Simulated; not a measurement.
# W2BiCuO8, PBEsol: a self-consistent calculation at fixed positions

Program: an electronic-structure code (development build), plane waves with its own PAW datasets. The cell matches entry 2002544 of the Crystallography Open Database, at 1.006 times its volume per atom. It carries a charge of -2 e.

## Input

Lengths are in Å, energies in eV and positions fractional. Keys for the starting density, mixing and convergence are left out.

```yaml
crystal:
  lattice:
    - [6.08514, 0.0, 0.0]
    - [-2.112287, 5.716375, 0.0]
    - [-0.162778, -2.101898, 4.550561]
  atoms:
    - { symbol: W, position: [0.0449, 0.6198, 0.3987] }
    - { symbol: W, position: [0.3816, 0.5812, 0.8943] }
    - { symbol: Bi, position: [0.7119, 0.0995, 0.6489] }
    - { symbol: Cu, position: [0.2125, 0.1007, 0.1463] }
    - { symbol: O, position: [0.167, 0.794, 0.186] }
    - { symbol: O, position: [0.943, 0.847, 0.621] }
    - { symbol: O, position: [0.796, 0.367, 0.119] }
    - { symbol: O, position: [0.204, 0.392, 0.102] }
    - { symbol: O, position: [0.497, 0.365, 0.647] }
    - { symbol: O, position: [0.66, 0.815, 0.096] }
    - { symbol: O, position: [0.047, 0.411, 0.617] }
    - { symbol: O, position: [0.371, 0.792, 0.685] }
kpoints:
  mp_grid: { grid: [3, 4, 4], shift: [0.5, 0.5, 0.0] }
magnetization:
  spin_polarized: false
scf:
  occupations: { method: fermi_dirac, width: 0.0162 }
  lower_state_search: "off"
hamiltonian:
  pseudopotentials: { kind: paw }
  xc: pbesol
total_charge: -2
basis:
  ecutwfc: 420
```

## Result

- Free energy: -43807.5841 eV per cell, -3650.6320 eV per atom (its zero depends on the PAW datasets)
- Energy extrapolated to zero smearing: -43807.5819 eV per cell
- Valence electrons: 112
- k-points at the start of the run: 24
- Spin: not polarised

Electrons near each atom are the smooth valence density's integral over a sphere (radii in Å: W 1.40, Bi 1.40, Cu 1.40, O 0.95). The spheres may overlap, only waves up to 11 Å⁻¹ are summed, and the values aren't ionic charges.

| Atom | Electrons |
|---|---|
| W 1 | 14.28 |
| W 2 | 13.92 |
| Bi 3 | 12.82 |
| Cu 4 | 18.85 |
| O 5 | 5.88 |
| O 6 | 5.84 |
| O 7 | 5.81 |
| O 8 | 5.82 |
| O 9 | 5.77 |
| O 10 | 5.80 |
| O 11 | 5.80 |
| O 12 | 5.80 |

Long-wave Fourier components of the smooth valence density, as the integral over the cell of the density times exp(-iG·r), in electrons:

| h k l | d, Å | Re | Im |
|---|---|---|---|
| 1 0 0 | 5.604 | 7.82 | -19.8 |
| 0 1 0 | 5.189 | -2.07 | 1.29 |
| 1 -1 0 | 4.865 | -5.42 | 4.42 |
| 0 0 1 | 4.551 | 5.04 | -2.69 |
| 0 1 -1 | 4.476 | 2.63 | 0.68 |
| 1 0 -1 | 3.916 | 5.45 | 2.46 |
| 1 -1 1 | 3.781 | -1.67 | -1.54 |
| 1 1 -1 | 3.269 | 16.7 | -37.0 |
| 1 0 1 | 3.244 | -23.1 | -29.0 |
| 1 1 0 | 3.232 | 1.57 | 4.40 |
| 2 -1 0 | 3.001 | -14.1 | -24.0 |
| 1 -1 -1 | 3.000 | 33.0 | 9.32 |
| 1 -2 1 | 2.898 | 17.5 | -28.0 |
| 0 1 1 | 2.876 | -0.46 | -8.88 |

This state isn't known to be the ground state.
